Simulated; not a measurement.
# Pt2Yb, PBE: a self-consistent calculation at fixed positions

Program: an electronic-structure code (development build), plane waves with its own PAW datasets. The cell is a crystal's, with a point defect. It was generated, and needn't be a real material.

## Input

Lengths are in Å, energies in eV and positions fractional. Keys for the starting density, mixing and convergence are left out.

```yaml
crystal:
  lattice:
    - [4.133974, -0.064481, -0.035813]
    - [-0.064481, 4.063011, 0.02518]
    - [-0.035813, 0.02518, 4.07734]
  atoms:
    - { symbol: Pt, position: [0.495193, 0.03825, 0.586181] }
    - { symbol: Pt, position: [0.554657, 0.582594, 0.031261] }
    - { symbol: Yb, position: [0.976257, 0.035842, 0.984958] }
kpoints:
  mp_grid: { grid: [4, 5, 5], shift: [0.0, 0.5, 0.0] }
magnetization:
  spin_polarized: false
scf:
  occupations: { method: methfessel_paxton, width: 0.1358 }
  lower_state_search: "off"
hamiltonian:
  pseudopotentials: { kind: paw }
  xc: pbe
basis:
  ecutwfc: 420
```

## Result

- Free energy: -38841.6769 eV per cell, -12947.2256 eV per atom (its zero depends on the PAW datasets)
- Energy extrapolated to zero smearing: -38841.6875 eV per cell
- Valence electrons: 60
- k-points at the start of the run: 51
- Spin: not polarised

Electrons near each atom are the smooth valence density's integral over a sphere (radii in Å: Pt 1.40, Yb 1.40). The spheres may overlap, only waves up to 11 Å⁻¹ are summed, and the values aren't ionic charges.

| Atom | Electrons |
|---|---|
| Pt 1 | 17.01 |
| Pt 2 | 17.00 |
| Yb 3 | 22.33 |

Long-wave Fourier components of the smooth valence density, as the integral over the cell of the density times exp(-iG·r), in electrons:

| h k l | d, Å | Re | Im |
|---|---|---|---|
| 1 0 0 | 4.132 | -7.63 | 7.10 |
| 0 0 1 | 4.077 | 20.6 | 6.20 |
| 0 1 0 | 4.061 | 19.9 | -0.72 |
| 1 -1 0 | 2.943 | 15.3 | 4.95 |
| 1 0 -1 | 2.927 | 14.5 | 8.25 |
| 0 1 1 | 2.895 | 0.70 | 12.2 |
| 1 0 1 | 2.877 | 15.6 | 4.13 |
| 0 1 -1 | 2.860 | -4.51 | -4.84 |
| 1 1 0 | 2.852 | 12.4 | -6.89 |
| 1 -1 -1 | 2.410 | 27.4 | 13.1 |
| 1 -1 1 | 2.363 | 28.7 | 3.86 |
| 1 1 -1 | 2.341 | 27.7 | -4.77 |
| 1 1 1 | 2.333 | 23.6 | -12.4 |
| 2 0 0 | 2.066 | 23.4 | -0.26 |

This state isn't known to be the ground state.
